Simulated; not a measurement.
# Yb4H8, r2SCAN: a self-consistent calculation at fixed positions

Program: an electronic-structure code (development build), plane waves with its own PAW datasets. The cell is strained, with displaced atoms. It was generated, and needn't be a real material.

## Input

Lengths are in Å, energies in eV and positions fractional. Keys for the starting density, mixing and convergence are left out.

```yaml
crystal:
  lattice:
    - [6.764877, 0.127529, -0.10229]
    - [0.110708, 5.878713, 0.032071]
    - [-0.05386, 0.019453, 3.715466]
  atoms:
    - { symbol: Yb, position: [0.026491, 0.241713, 0.24121] }
    - { symbol: Yb, position: [0.026221, 0.751559, 0.717235] }
    - { symbol: Yb, position: [0.516479, 0.258681, 0.735112] }
    - { symbol: Yb, position: [0.463813, 0.755792, 0.262587] }
    - { symbol: H, position: [0.440505, 0.24901, 0.212893] }
    - { symbol: H, position: [0.591882, 0.758027, 0.772582] }
    - { symbol: H, position: [0.913688, 0.260742, 0.760202] }
    - { symbol: H, position: [0.024311, 0.713768, 0.27768] }
    - { symbol: H, position: [0.740909, 0.007806, 0.246389] }
    - { symbol: H, position: [0.240862, 0.005412, 0.767476] }
    - { symbol: H, position: [0.266086, 0.478872, 0.749686] }
    - { symbol: H, position: [0.74541, 0.507619, 0.212217] }
kpoints:
  mp_grid: { grid: [3, 3, 5], shift: [0.5, 0.0, 0.0] }
magnetization:
  spin_polarized: false
scf:
  occupations: { method: fermi_dirac }
  lower_state_search: standard
hamiltonian:
  pseudopotentials: { kind: paw }
  xc: r2scan
basis:
  ecutwfc: 500
```

## Result

- Free energy: -55354.7403 eV per cell, -4612.8950 eV per atom (its zero depends on the PAW datasets)
- Energy extrapolated to zero smearing: -55354.6233 eV per cell
- Valence electrons: 104
- k-points at the start of the run: 23
- Spin: not polarised

Electrons near each atom are the smooth valence density's integral over a sphere (radii in Å: Yb 1.40, H 0.66). The spheres may overlap, only waves up to 11 Å⁻¹ are summed, and the values aren't ionic charges.

| Atom | Electrons |
|---|---|
| Yb 1 | 22.09 |
| Yb 2 | 22.27 |
| Yb 3 | 22.14 |
| Yb 4 | 22.08 |
| H 5 | 0.74 |
| H 6 | 0.70 |
| H 7 | 0.72 |
| H 8 | 0.79 |
| H 9 | 0.62 |
| H 10 | 0.65 |
| H 11 | 0.66 |
| H 12 | 0.62 |

Long-wave Fourier components of the smooth valence density, as the integral over the cell of the density times exp(-iG·r), in electrons:

| h k l | d, Å | Re | Im |
|---|---|---|---|
| 1 0 0 | 6.759 | 0.03 | -9.30 |
| 0 1 0 | 5.875 | 0.70 | -0.14 |
| 1 1 0 | 4.520 | 7.52 | 0.15 |
| 1 -1 0 | 4.353 | -4.66 | -1.09 |
| 0 0 1 | 3.714 | -5.35 | -0.47 |
| 2 0 0 | 3.380 | 65.1 | -7.16 |
| 1 0 -1 | 3.297 | 3.87 | 1.42 |
| 1 0 1 | 3.215 | -3.80 | 0.05 |
| 0 1 1 | 3.156 | 0.39 | -6.51 |
| 0 1 -1 | 3.123 | -0.36 | -2.28 |
| 2 1 0 | 2.979 | -7.84 | -1.23 |
| 0 2 0 | 2.938 | -65.1 | 1.44 |
| 1 1 -1 | 2.885 | 58.9 | -8.99 |
| 2 -1 0 | 2.883 | 8.57 | 0.79 |

This state isn't known to be the ground state.
